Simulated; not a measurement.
# H8S4, PBE: a self-consistent calculation at fixed positions

Program: an electronic-structure code (development build), plane waves with its own PAW datasets. The cell is strained, with displaced atoms. It was generated, and needn't be a real material.

## Input

Lengths are in Å, energies in eV and positions fractional. Keys for the starting density, mixing and convergence are left out.

```yaml
crystal:
  lattice:
    - [-5.891662, 0.020137, 0.012392]
    - [-0.012392, -0.068793, 5.903261]
    - [2.919498, 5.808603, 2.876641]
  atoms:
    - { symbol: H, position: [0.883706, 0.139957, 0.236544] }
    - { symbol: H, position: [0.344857, 0.644242, 0.237478] }
    - { symbol: H, position: [0.612215, 0.838241, 0.738572] }
    - { symbol: H, position: [0.1105, 0.370023, 0.7528] }
    - { symbol: H, position: [0.632916, 0.359454, 0.757581] }
    - { symbol: H, position: [0.13198, 0.828037, 0.799034] }
    - { symbol: H, position: [0.871501, 0.608079, 0.24627] }
    - { symbol: H, position: [0.356144, 0.128471, 0.259025] }
    - { symbol: S, position: [0.003302, 0.995957, 0.011771] }
    - { symbol: S, position: [0.4739, 0.498664, 0.97434] }
    - { symbol: S, position: [0.764456, 0.736842, 0.486221] }
    - { symbol: S, position: [0.229971, 0.255499, 0.476351] }
kpoints:
  mp_grid: { grid: [4, 4, 3], shift: [0.0, 0.0, 0.0] }
magnetization:
  spin_polarized: false
scf:
  occupations: { method: fermi_dirac }
  lower_state_search: "off"
hamiltonian:
  pseudopotentials: { kind: paw }
  xc: pbe
basis:
  ecutwfc: 420
```

## Result

- Free energy: -3716.9431 eV per cell, -309.7453 eV per atom (its zero depends on the PAW datasets)
- Energy extrapolated to zero smearing: -3716.8811 eV per cell
- Valence electrons: 32
- k-points at the start of the run: 26
- Spin: not polarised

Electrons near each atom are the smooth valence density's integral over a sphere (radii in Å: H 0.66, S 1.32). The spheres may overlap, only waves up to 11 Å⁻¹ are summed, and the values aren't ionic charges.

| Atom | Electrons |
|---|---|
| H 1 | 0.38 |
| H 2 | 0.37 |
| H 3 | 0.37 |
| H 4 | 0.38 |
| H 5 | 0.38 |
| H 6 | 0.38 |
| H 7 | 0.38 |
| H 8 | 0.38 |
| S 9 | 4.80 |
| S 10 | 4.79 |
| S 11 | 4.78 |
| S 12 | 4.79 |

Long-wave Fourier components of the smooth valence density, as the integral over the cell of the density times exp(-iG·r), in electrons:

| h k l | d, Å | Re | Im |
|---|---|---|---|
| 0 0 1 | 5.852 | 0.32 | -0.74 |
| 0 1 0 | 5.320 | -0.85 | 0.22 |
| 1 0 0 | 5.277 | 1.26 | -0.99 |
| 1 0 -1 | 5.248 | -0.23 | 0.36 |
| 0 1 1 | 5.221 | 0.11 | -1.01 |
| 1 1 0 | 4.179 | -0.03 | 0.03 |
| 1 -1 -1 | 4.161 | 0.11 | 0.97 |
| 1 -1 0 | 3.426 | 11.7 | 0.31 |
| 1 1 -1 | 3.420 | 12.6 | -0.15 |
| 1 1 1 | 3.382 | 11.9 | 1.79 |
| 1 -1 -2 | 3.357 | 11.3 | -1.65 |
| 0 1 -1 | 3.290 | 0.74 | 0.98 |
| 1 0 1 | 3.263 | -0.64 | -1.61 |
| 1 0 -2 | 3.242 | -0.17 | 0.64 |

This state isn't known to be the ground state.
